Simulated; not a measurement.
# S2CrK, PBE with spin-orbit coupling: a self-consistent calculation at fixed positions

Program: an electronic-structure code (development build), plane waves with its own PAW datasets. The cell is a known structure type with other elements put in, at an estimated volume. It was generated, and needn't be a real material.

## Input

Lengths are in Å, energies in eV and positions fractional. Keys for the starting density, mixing and convergence are left out.

```yaml
crystal:
  lattice:
    - [0.0, 3.696405, 0.0]
    - [3.201486, -1.848202, 0.0]
    - [-1.065629, 1.848202, -7.188404]
  atoms:
    - { symbol: S, position: [0.77273, 0.72715, 0.18169] }
    - { symbol: S, position: [0.22727, 0.27285, 0.81831] }
    - { symbol: Cr, position: [0.5, 0.0, 0.0], spin: 3, spin_axis: [-0.14212, 0.24648, -0.95867] }
    - { symbol: K, position: [0.0, 0.5, 0.5] }
kpoints:
  mp_grid: { grid: [6, 6, 3], shift: [0.0, 0.0, 0.0] }
magnetization:
  noncollinear: true
  spin_orbit: true
scf:
  occupations: { method: fermi_dirac }
hamiltonian:
  pseudopotentials: { kind: paw_fr }
  xc: pbe
basis:
  ecutwfc: 420
```

## Result

- Free energy: -6723.5614 eV per cell, -1680.8904 eV per atom (its zero depends on the PAW datasets)
- Energy extrapolated to zero smearing: -6723.5612 eV per cell
- Valence electrons: 35
- k-points at the start of the run: 56
- Spin: spinor wavefunctions
- Total spin moment of the cell: about (-0.4, 0.7, -2.9) μB

Electrons near each atom are the smooth valence density's integral over a sphere (radii in Å: S 1.32, Cr 1.40, K 1.40). The spheres may overlap, only waves up to 11 Å⁻¹ are summed, and the values aren't ionic charges. The spin moments are the program's own, under a smooth weight round each atom that overlaps its neighbours', so an atom can show some of a neighbour's spin and they needn't add up to the total.

| Atom | Electrons | Spin moment (x, y, z), μB |
|---|---|---|
| S 1 | 5.36 | 0.00, -0.01, 0.02 |
| S 2 | 5.36 | 0.00, -0.01, 0.02 |
| Cr 3 | 13.12 | -0.39, 0.67, -2.61 |
| K 4 | 7.88 | 0.00, 0.00, 0.00 |

Long-wave Fourier components of the smooth valence density, as its integral over the cell times exp(-iG·r), in electrons:

| h k l | d, Å | Re | Im |
|---|---|---|---|
| 0 0 1 | 7.188 | 9.38 | 0.00 |
| 0 0 2 | 3.594 | 11.5 | 0.00 |
| 0 1 0 | 3.167 | 3.51 | 0.00 |
| 1 0 0 | 3.167 | -3.51 | 0.00 |
| 1 -1 1 | 3.167 | -3.51 | 0.00 |
| 1 0 1 | 3.069 | -9.29 | 0.00 |
| 1 -1 0 | 3.069 | -9.29 | 0.00 |
| 0 1 -1 | 3.069 | 9.29 | 0.00 |
| 0 1 1 | 2.753 | 17.2 | 0.00 |
| 1 0 -1 | 2.752 | -17.2 | 0.00 |
| 1 -1 2 | 2.752 | -17.2 | 0.00 |
| 1 0 2 | 2.571 | -1.56 | 0.00 |
| 1 -1 -1 | 2.571 | -1.56 | 0.00 |
| 0 1 -2 | 2.570 | 1.56 | 0.00 |

This state isn't known to be the ground state.
